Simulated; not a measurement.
# Sr2N, HSE06: a self-consistent calculation at fixed positions

Program: an electronic-structure code (development build), plane waves with its own PAW datasets. The cell matches entry 1535927 of the Crystallography Open Database, at 0.977 times its volume per atom.

## Input

Lengths are in Å, energies in eV and positions fractional. Keys for the starting density, mixing and convergence are left out.

```yaml
crystal:
  lattice:
    - [1.866441, 3.23277, 0.0]
    - [-1.866441, 3.23277, 0.0]
    - [-1.866441, 1.077587, 6.478786]
  atoms:
    - { symbol: Sr, position: [0.2639, 0.4722, 0.7917] }
    - { symbol: Sr, position: [0.7361, 0.5278, 0.2083] }
    - { symbol: "N", position: [0.0, 0.0, 0.0] }
kpoints:
  mp_grid: { grid: [3, 4, 2], shift: [0, 0, 0] }
magnetization:
  spin_polarized: false
scf:
  occupations: { method: fermi_dirac, width: 0.0543 }
hamiltonian:
  pseudopotentials: { kind: paw }
  xc: hse06
basis:
  ecutwfc: 420
```

## Result

The hybrid ran on the mesh above. Its free energy and density were then corrected to a 6×6×3 mesh, by adding the change that a PBE run showed between the two meshes.

- Free energy: -7478.8133 eV per cell, -2492.9378 eV per atom (its zero depends on the PAW datasets)
- Valence electrons: 25
- k-points at the start of the run: 14
- Spin: not polarised

Electrons near each atom are the smooth valence density's integral over a sphere (radii in Å: Sr 1.40, N 1.02). The spheres may overlap, only waves up to 11 Å⁻¹ are summed, and the values aren't ionic charges.

| Atom | Electrons |
|---|---|
| Sr 1 | 8.16 |
| Sr 2 | 8.16 |
| N 3 | 4.78 |

Long-wave Fourier components of the smooth valence density, as its integral over the cell times exp(-iG·r), in electrons:

| h k l | d, Å | Re | Im |
|---|---|---|---|
| 0 0 1 | 6.479 | 9.13 | 0.00 |
| 0 0 2 | 3.239 | -4.82 | 0.00 |
| 0 1 1 | 3.189 | 2.99 | 0.00 |
| 1 0 0 | 3.189 | 2.99 | 0.00 |
| 1 1 0 | 3.189 | 2.99 | 0.00 |
| 0 1 0 | 3.067 | -5.77 | 0.00 |
| 1 0 -1 | 3.067 | -5.77 | 0.00 |
| 1 1 1 | 3.067 | -5.77 | 0.00 |
| 0 1 2 | 2.692 | 10.9 | 0.00 |
| 1 0 1 | 2.692 | 10.9 | 0.00 |
| 1 1 -1 | 2.692 | 10.9 | 0.00 |
| 0 1 -1 | 2.486 | -0.18 | 0.00 |
| 1 0 -2 | 2.486 | -0.17 | 0.00 |
| 1 1 2 | 2.486 | -0.18 | 0.00 |

This state isn't known to be the ground state.
